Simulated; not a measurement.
# O3LaV, a composed functional: a self-consistent calculation at fixed positions

Program: an electronic-structure code (development build), plane waves with its own PAW datasets. The cell is strained, with displaced atoms. It was generated, and needn't be a real material.

## Input

Lengths are in Å, energies in eV and positions fractional. Keys for the starting density, mixing and convergence are left out.

```yaml
crystal:
  lattice:
    - [3.859035, -0.018686, -0.001372]
    - [-0.018686, 3.872094, -0.017549]
    - [-0.001372, -0.017549, 3.879766]
  atoms:
    - { symbol: O, position: [0.482974, 0.531057, 0.986883] }
    - { symbol: O, position: [0.038056, 0.496635, 0.534934] }
    - { symbol: O, position: [0.510143, 0.978755, 0.48008] }
    - { symbol: La, position: [0.028099, 0.019817, 0.009625] }
    - { symbol: V, position: [0.488296, 0.473818, 0.509239], spin: 2.0 }
kpoints:
  mp_grid: { grid: [3, 3, 3], shift: [0, 0, 0] }
magnetization:
  spin_polarized: true
scf:
  occupations: { method: fermi_dirac }
hamiltonian:
  pseudopotentials: { kind: paw }
  xc:
    exchange: pbe
    correlation: pbe
    exx: { coeff: 0.135, omega: 0.181 }
basis:
  ecutwfc: 420
```

## Result

The hybrid ran on the mesh above. Its free energy and density were then corrected to a 5×5×5 mesh, by adding the change that a PBE run showed between the two meshes.

- Free energy: -10872.7165 eV per cell, -2174.5433 eV per atom (its zero depends on the PAW datasets)
- Valence electrons: 42
- k-points at the start of the run: 14
- Spin: collinear
- Total spin moment of the cell: about 2.3 μB

Electrons near each atom are the smooth valence density's integral over a sphere (radii in Å: O 0.95, La 1.40, V 1.40). The spheres may overlap, only waves up to 11 Å⁻¹ are summed, and the values aren't ionic charges. The spin moments are the program's own, from other spheres that don't overlap.

| Atom | Electrons | Spin moment, μB |
|---|---|---|
| O 1 | 5.79 | 0.04 |
| O 2 | 5.83 | 0.00 |
| O 3 | 5.78 | 0.01 |
| La 4 | 8.11 | 0.05 |
| V 5 | 13.77 | 1.24 |

Long-wave Fourier components of the smooth valence density, as the integral over the cell of the density times exp(-iG·r), in electrons:

| h k l | d, Å | Re | Im |
|---|---|---|---|
| 0 0 1 | 3.880 | -8.87 | 1.11 |
| 0 1 0 | 3.872 | -9.00 | -0.73 |
| 1 0 0 | 3.859 | -9.31 | -3.17 |
| 0 1 -1 | 2.753 | 6.76 | 3.69 |
| 1 -1 0 | 2.747 | 6.92 | 2.34 |
| 1 0 -1 | 2.737 | 6.74 | -0.20 |
| 1 0 1 | 2.735 | 7.25 | 0.68 |
| 0 1 1 | 2.728 | 6.80 | -1.23 |
| 1 1 0 | 2.720 | 6.55 | 1.10 |
| 1 -1 1 | 2.248 | 5.63 | 0.17 |
| 1 -1 -1 | 2.236 | 5.88 | -0.26 |
| 1 1 -1 | 2.235 | 6.30 | -3.21 |
| 1 1 1 | 2.220 | 5.67 | -2.72 |
| 0 0 2 | 1.940 | 14.9 | -0.80 |

This state isn't known to be the ground state. The atoms' spin moments are those before the correction to the finer mesh. A hybrid can settle in a wrong state on a partly filled d or f shell, so these values are doubtful.
